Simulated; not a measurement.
# Ba3MgNb2O8, PBE: a self-consistent calculation at fixed positions

Program: an electronic-structure code (development build), plane waves with its own PAW datasets. The cell is a crystal's, with a point defect. It was generated, and needn't be a real material.

## Input

Lengths are in Å, energies in eV and positions fractional. Keys for the starting density, mixing and convergence are left out.

```yaml
crystal:
  lattice:
    - [5.922106, -0.011883, 0.072762]
    - [-2.971344, 4.931391, -0.202721]
    - [0.089293, -0.235712, 7.235357]
  atoms:
    - { symbol: Ba, position: [0.338401, 0.667136, 0.662228] }
    - { symbol: Ba, position: [0.655968, 0.321092, 0.328695] }
    - { symbol: Ba, position: [0.996413, 0.998638, 0.991729] }
    - { symbol: Mg, position: [0.999629, 0.006236, 0.502328] }
    - { symbol: Nb, position: [0.335153, 0.667636, 0.166153] }
    - { symbol: Nb, position: [0.658357, 0.331074, 0.81563] }
    - { symbol: O, position: [0.49902, 0.000863, 0.998605] }
    - { symbol: O, position: [0.006791, 0.497638, 0.000549] }
    - { symbol: O, position: [0.487144, 0.498088, 0.002389] }
    - { symbol: O, position: [0.16305, 0.340294, 0.333337] }
    - { symbol: O, position: [0.664254, 0.841103, 0.322179] }
    - { symbol: O, position: [0.173126, 0.818453, 0.316084] }
    - { symbol: O, position: [0.838574, 0.660308, 0.664282] }
    - { symbol: O, position: [0.825752, 0.163874, 0.66758] }
kpoints:
  mp_grid: { grid: [4, 4, 3], shift: [0.0, 0.0, 0.5] }
magnetization:
  spin_polarized: false
scf:
  occupations: { method: fermi_dirac }
  lower_state_search: "off"
hamiltonian:
  pseudopotentials: { kind: paw }
  xc: pbe
basis:
  ecutwfc: 420
```

## Result

- Free energy: -33433.4732 eV per cell, -2388.1052 eV per atom (its zero depends on the PAW datasets)
- Energy extrapolated to zero smearing: -33433.4105 eV per cell
- Valence electrons: 114
- k-points at the start of the run: 26
- Spin: not polarised

Electrons near each atom are the smooth valence density's integral over a sphere (radii in Å: Ba 1.40, Mg 1.40, Nb 1.40, O 0.95). The spheres may overlap, only waves up to 11 Å⁻¹ are summed, and the values aren't ionic charges.

| Atom | Electrons |
|---|---|
| Ba 1 | 7.40 |
| Ba 2 | 7.40 |
| Ba 3 | 7.40 |
| Mg 4 | 9.37 |
| Nb 5 | 12.04 |
| Nb 6 | 11.49 |
| O 7 | 5.69 |
| O 8 | 5.69 |
| O 9 | 5.74 |
| O 10 | 5.66 |
| O 11 | 5.69 |
| O 12 | 5.73 |
| O 13 | 5.66 |
| O 14 | 5.70 |

Long-wave Fourier components of the smooth valence density, as its integral over the cell times exp(-iG·r), in electrons:

| h k l | d, Å | Re | Im |
|---|---|---|---|
| 0 0 1 | 7.222 | 4.68 | -4.68 |
| 1 -1 0 | 5.079 | -5.38 | 6.29 |
| 1 0 0 | 5.066 | 0.11 | 3.75 |
| 0 1 0 | 4.917 | -3.84 | 4.10 |
| 1 -1 1 | 4.267 | 0.67 | -2.86 |
| 0 1 -1 | 4.196 | -19.7 | 1.15 |
| 1 0 -1 | 4.173 | 4.54 | -5.90 |
| 1 0 1 | 4.122 | -29.9 | -1.21 |
| 1 -1 -1 | 4.051 | -20.0 | -0.67 |
| 0 1 1 | 3.945 | -0.03 | -2.80 |
| 0 0 2 | 3.611 | -0.75 | 2.14 |
| 1 -1 2 | 3.023 | 21.5 | 2.32 |
| 0 1 -2 | 3.007 | -2.03 | -4.41 |
| 2 -1 0 | 2.960 | 21.2 | 0.80 |

This state isn't known to be the ground state.
